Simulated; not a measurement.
# Bi2O2Cl2, PBE: a self-consistent calculation at fixed positions

Program: an electronic-structure code (development build), plane waves with its own PAW datasets. The cell is strained, with displaced atoms. It was generated, and needn't be a real material.

## Input

Lengths are in Å, energies in eV and positions fractional. Keys for the starting density, mixing and convergence are left out.

```yaml
crystal:
  lattice:
    - [3.921804, -0.001169, 0.001213]
    - [-0.001169, 3.919693, 0.000857]
    - [0.002299, 0.001623, 7.430249]
  atoms:
    - { symbol: Bi, position: [0.003727, 0.5241, 0.174463] }
    - { symbol: Bi, position: [0.494742, 0.0081, 0.838997] }
    - { symbol: O, position: [0.988414, 0.003016, 0.996719] }
    - { symbol: O, position: [0.50931, 0.483906, 0.003113] }
    - { symbol: Cl, position: [0.982512, 0.510373, 0.652322] }
    - { symbol: Cl, position: [0.496337, 0.007993, 0.346092] }
kpoints:
  mp_grid: { grid: [5, 5, 3], shift: [0.5, 0.5, 0.0] }
magnetization:
  spin_polarized: false
scf:
  occupations: { method: fermi_dirac }
  lower_state_search: "off"
hamiltonian:
  pseudopotentials: { kind: paw }
  xc: pbe
basis:
  ecutwfc: 420
```

## Result

- Free energy: -28089.3559 eV per cell, -4681.5593 eV per atom (its zero depends on the PAW datasets)
- Energy extrapolated to zero smearing: -28089.3559 eV per cell
- Valence electrons: 56
- k-points at the start of the run: 38
- Spin: not polarised

Electrons near each atom are the smooth valence density's integral over a sphere (radii in Å: Bi 1.40, O 0.95, Cl 1.28). The spheres may overlap, only waves up to 11 Å⁻¹ are summed, and the values aren't ionic charges.

| Atom | Electrons |
|---|---|
| Bi 1 | 12.57 |
| Bi 2 | 12.63 |
| O 3 | 5.66 |
| O 4 | 5.66 |
| Cl 5 | 6.20 |
| Cl 6 | 6.20 |

Long-wave Fourier components of the smooth valence density, as its integral over the cell times exp(-iG·r), in electrons:

| h k l | d, Å | Re | Im |
|---|---|---|---|
| 0 0 1 | 7.430 | 17.2 | -0.54 |
| 1 0 0 | 3.922 | -0.02 | 0.52 |
| 0 1 0 | 3.920 | 0.12 | 0.44 |
| 0 0 2 | 3.715 | -2.79 | 0.77 |
| 1 0 1 | 3.469 | -1.09 | -8.24 |
| 0 1 1 | 3.467 | 1.91 | 8.45 |
| 1 0 -1 | 3.467 | -0.29 | 8.59 |
| 0 1 -1 | 3.466 | -0.39 | -8.95 |
| 1 -1 0 | 2.773 | -12.0 | -2.57 |
| 1 1 0 | 2.772 | -12.0 | 1.71 |
| 1 0 2 | 2.698 | -0.48 | -16.4 |
| 0 1 2 | 2.697 | 2.36 | 16.7 |
| 1 0 -2 | 2.696 | -1.38 | 17.7 |
| 0 1 -2 | 2.696 | -0.54 | -18.7 |

This state isn't known to be the ground state.
